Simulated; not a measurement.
# CdPd, a composed functional: a self-consistent calculation at fixed positions

Program: an electronic-structure code (development build), plane waves with its own PAW datasets. The cell is a slab in vacuum. It was generated, and needn't be a real material.

## Input

Lengths are in Å, energies in eV and positions fractional. Keys for the starting density, mixing and convergence are left out.

```yaml
crystal:
  lattice:
    - [3.106732, 0.0, 0.0]
    - [-0.012579, 3.050448, 0.0]
    - [0.0, 0.0, 19.53663672]
  atoms:
    - { symbol: Cd, position: [0.92389, 0.068653, 0.43508001] }
    - { symbol: Pd, position: [0.501178, 0.395083, 0.56492] }
kpoints:
  mp_grid: { grid: [6, 6, 1], shift: [0.5, 0.0, 0.0] }
magnetization:
  spin_polarized: false
scf:
  occupations: { method: fermi_dirac }
  lower_state_search: "off"
hamiltonian:
  pseudopotentials: { kind: paw }
  xc: { exchange: rpbe, correlation: pbe }
efield:
  axis: 3
  dipole_correction: true
basis:
  ecutwfc: 420
```

## Result

- Free energy: -15242.1951 eV per cell, -7621.0975 eV per atom (its zero depends on the PAW datasets)
- Energy extrapolated to zero smearing: -15242.1689 eV per cell
- Valence electrons: 38
- k-points at the start of the run: 18
- Spin: not polarised

Electrons near each atom are the smooth valence density's integral over a sphere (radii in Å: Cd 1.40, Pd 1.40). The spheres may overlap, only waves up to 11 Å⁻¹ are summed, and the values aren't ionic charges.

| Atom | Electrons |
|---|---|
| Cd 1 | 18.58 |
| Pd 2 | 16.92 |

Long-wave Fourier components of the smooth valence density, as its integral over the cell times exp(-iG·r), in electrons:

| h k l | d, Å | Re | Im |
|---|---|---|---|
| 0 0 1 | 19.537 | -34.5 | -0.77 |
| 0 0 2 | 9.768 | 24.9 | 1.37 |
| 0 0 3 | 6.512 | -11.8 | -1.70 |
| 0 0 4 | 4.884 | -1.87 | 1.74 |
| 0 0 5 | 3.907 | 13.2 | -1.51 |
| 0 0 6 | 3.256 | -20.4 | 1.05 |
| 1 0 0 | 3.107 | 0.22 | 6.41 |
| 1 0 1 | 3.068 | 2.24 | -15.3 |
| 1 0 -1 | 3.068 | -2.65 | 3.63 |
| 0 1 0 | 3.050 | 3.00 | -12.9 |
| 0 1 1 | 3.014 | -2.13 | 3.26 |
| 0 1 -1 | 3.014 | -3.34 | 20.3 |
| 1 0 2 | 2.961 | -4.22 | 21.2 |
| 1 0 -2 | 2.961 | 4.55 | -12.7 |

This state isn't known to be the ground state.
